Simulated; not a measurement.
# Sn4Cu4Dy4, PBE +U: a self-consistent calculation at fixed positions

Program: an electronic-structure code (development build), plane waves with its own PAW datasets. The cell is a known structure type with other elements put in, at an estimated volume. It was generated, and needn't be a real material.

## Input

Lengths are in Å, energies in eV and positions fractional. Keys for the starting density, mixing and convergence are left out.

```yaml
crystal:
  lattice:
    - [4.34092848, 0.0, 8.13075798]
    - [-2.17046424, 3.75935541, 0.0]
    - [4.34092848, 0.0, -8.13075798]
  atoms:
    - { symbol: Sn, position: [0.04165, 0.6667, 0.29165] }
    - { symbol: Sn, position: [0.54165, 0.6667, 0.79165] }
    - { symbol: Sn, position: [0.4583, 0.3333, 0.2083] }
    - { symbol: Sn, position: [0.9583, 0.3333, 0.7083] }
    - { symbol: Cu, position: [0.29165, 0.6667, 0.04165], spin: 1.0 }
    - { symbol: Cu, position: [0.79165, 0.6667, 0.54165], spin: 1.0 }
    - { symbol: Cu, position: [0.2083, 0.3333, 0.4583], spin: 1.0 }
    - { symbol: Cu, position: [0.7083, 0.3333, 0.9583], spin: 1.0 }
    - { symbol: Dy, position: [0.0, 0.0, 0.0], spin: 5.0 }
    - { symbol: Dy, position: [0.5, 0.0, 0.5], spin: 5.0 }
    - { symbol: Dy, position: [0.25, 0.0, 0.75], spin: 5.0 }
    - { symbol: Dy, position: [0.75, 0.0, 0.25], spin: 5.0 }
kpoints:
  mp_grid: { grid: [3, 5, 3], shift: [0.5, 0.0, 0.5] }
magnetization:
  spin_polarized: true
scf:
  occupations: { method: fermi_dirac }
hamiltonian:
  pseudopotentials: { kind: paw }
  xc: pbe
  hubbard:
    projectors: all-electron-ortho-atomic
    sites:
      - { species: Cu, l: d, u_eff: 5.23 }
      - { species: Dy, l: f, u_eff: 7.16 }
basis:
  ecutwfc: 420
```

## Result

- Free energy: -93020.1801 eV per cell, -7751.6817 eV per atom (its zero depends on the PAW datasets)
- Energy extrapolated to zero smearing: -93020.0913 eV per cell
- Valence electrons: 212
- k-points at the start of the run: 16
- Spin: collinear

Electrons near each atom are the smooth valence density's integral over a sphere (radii in Å: Sn 1.40, Cu 1.40, Dy 1.40). The spheres may overlap, only waves up to 11 Å⁻¹ are summed, and the values aren't ionic charges. The spin moments are the program's own, from other spheres that don't overlap.

| Atom | Electrons | Spin moment, μB |
|---|---|---|
| Sn 1 | 12.56 | -0.02 |
| Sn 2 | 12.56 | -0.02 |
| Sn 3 | 12.56 | -0.02 |
| Sn 4 | 12.56 | -0.02 |
| Cu 5 | 18.81 | -0.01 |
| Cu 6 | 18.81 | -0.01 |
| Cu 7 | 18.81 | -0.01 |
| Cu 8 | 18.81 | -0.01 |
| Dy 9 | 17.66 | 5.10 |
| Dy 10 | 17.66 | 5.10 |
| Dy 11 | 17.66 | 5.10 |
| Dy 12 | 17.66 | 5.10 |

Long-wave Fourier components of the smooth valence density, as its integral over the cell times exp(-iG·r), in electrons:

| h k l | d, Å | Re | Im |
|---|---|---|---|
| 2 0 -2 | 4.065 | -46.3 | 0.00 |
| 0 1 0 | 3.759 | 5.96 | 0.00 |
| 1 -1 1 | 3.759 | 5.92 | -0.02 |
| 1 0 1 | 3.759 | 5.94 | -0.02 |
| 1 1 -1 | 3.412 | 21.9 | 0.00 |
| 1 -1 -1 | 3.412 | -21.9 | 0.00 |
| 0 0 2 | 3.412 | 21.9 | 0.01 |
| 0 1 -2 | 3.412 | -21.9 | 0.01 |
| 2 0 0 | 3.412 | -21.9 | -0.01 |
| 2 -1 0 | 3.412 | 21.9 | 0.01 |
| 2 1 -2 | 2.760 | 89.7 | 0.00 |
| 2 -1 -2 | 2.760 | 89.7 | 0.00 |
| 1 0 -3 | 2.760 | 89.8 | -0.01 |
| 1 1 -3 | 2.760 | 89.8 | -0.01 |

This state isn't known to be the ground state. An open f shell has many self-consistent states, and a run often ends in a higher one.
